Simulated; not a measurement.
# S4SnAg2Fe, B3LYP: a self-consistent calculation at fixed positions

Program: an electronic-structure code (development build), plane waves with its own PAW datasets. The cell is a crystal's, with a point defect. It was generated, and needn't be a real material.

## Input

Lengths are in Å, energies in eV and positions fractional. Keys for the starting density, mixing and convergence are left out.

```yaml
crystal:
  lattice:
    - [0.00381, 5.627509, -0.017025]
    - [5.718354, 0.00381, -0.03435]
    - [2.893876, 2.831914, -5.464091]
  atoms:
    - { symbol: S, position: [0.996071, 0.997311, 0.986455] }
    - { symbol: Sn, position: [0.465721, 0.471063, 0.028657] }
    - { symbol: Ag, position: [0.228216, 0.803427, 0.482701] }
    - { symbol: Ag, position: [0.759758, 0.288771, 0.49546] }
    - { symbol: S, position: [0.385505, 0.350475, 0.753903] }
    - { symbol: S, position: [0.629599, 0.091823, 0.273744] }
    - { symbol: S, position: [0.891515, 0.871502, 0.755453] }
    - { symbol: Fe, position: [0.125072, 0.652605, 0.247213] }
kpoints:
  mp_grid: { grid: [2, 2, 2], shift: [0, 0, 0] }
magnetization:
  spin_polarized: false
scf:
  occupations: { method: fermi_dirac }
hamiltonian:
  pseudopotentials: { kind: paw }
  xc: b3lyp
total_charge: 1
basis:
  ecutwfc: 420
```

## Result

The hybrid ran on the mesh above. Its free energy and density were then corrected to a 4×4×4 mesh, by adding the change that a BLYP run showed between the two meshes.

- Free energy: -29362.8742 eV per cell, -3670.3593 eV per atom (its zero depends on the PAW datasets)
- Valence electrons: 91
- k-points at the start of the run: 8
- Spin: not polarised

Electrons near each atom are the smooth valence density's integral over a sphere (radii in Å: S 1.32, Sn 1.40, Ag 1.40, Fe 1.40). The spheres may overlap, only waves up to 11 Å⁻¹ are summed, and the values aren't ionic charges.

| Atom | Electrons |
|---|---|
| S 1 | 5.15 |
| Sn 2 | 12.22 |
| Ag 3 | 18.37 |
| Ag 4 | 18.23 |
| S 5 | 5.37 |
| S 6 | 5.35 |
| S 7 | 5.43 |
| Fe 8 | 15.61 |

Long-wave Fourier components of the smooth valence density, as its integral over the cell times exp(-iG·r), in electrons:

| h k l | d, Å | Re | Im |
|---|---|---|---|
| 0 0 1 | 5.438 | -17.3 | -13.4 |
| 0 1 1 | 5.087 | 1.79 | 5.91 |
| 0 1 0 | 5.036 | -9.04 | 6.27 |
| 1 0 1 | 5.010 | -17.1 | -7.81 |
| 1 0 0 | 4.986 | 3.60 | -8.93 |
| 1 1 1 | 4.013 | -6.81 | 6.32 |
| 1 -1 0 | 4.008 | -23.6 | -11.7 |
| 1 1 2 | 3.249 | 35.4 | -22.8 |
| 1 -1 -1 | 3.233 | 37.4 | -12.0 |
| 1 -1 1 | 3.220 | 35.1 | 29.1 |
| 1 1 0 | 3.210 | 37.8 | 17.1 |
| 0 1 2 | 3.079 | -1.34 | -4.66 |
| 1 0 2 | 3.056 | -8.61 | 8.07 |
| 0 1 -1 | 3.045 | -16.0 | -6.57 |

This state isn't known to be the ground state.
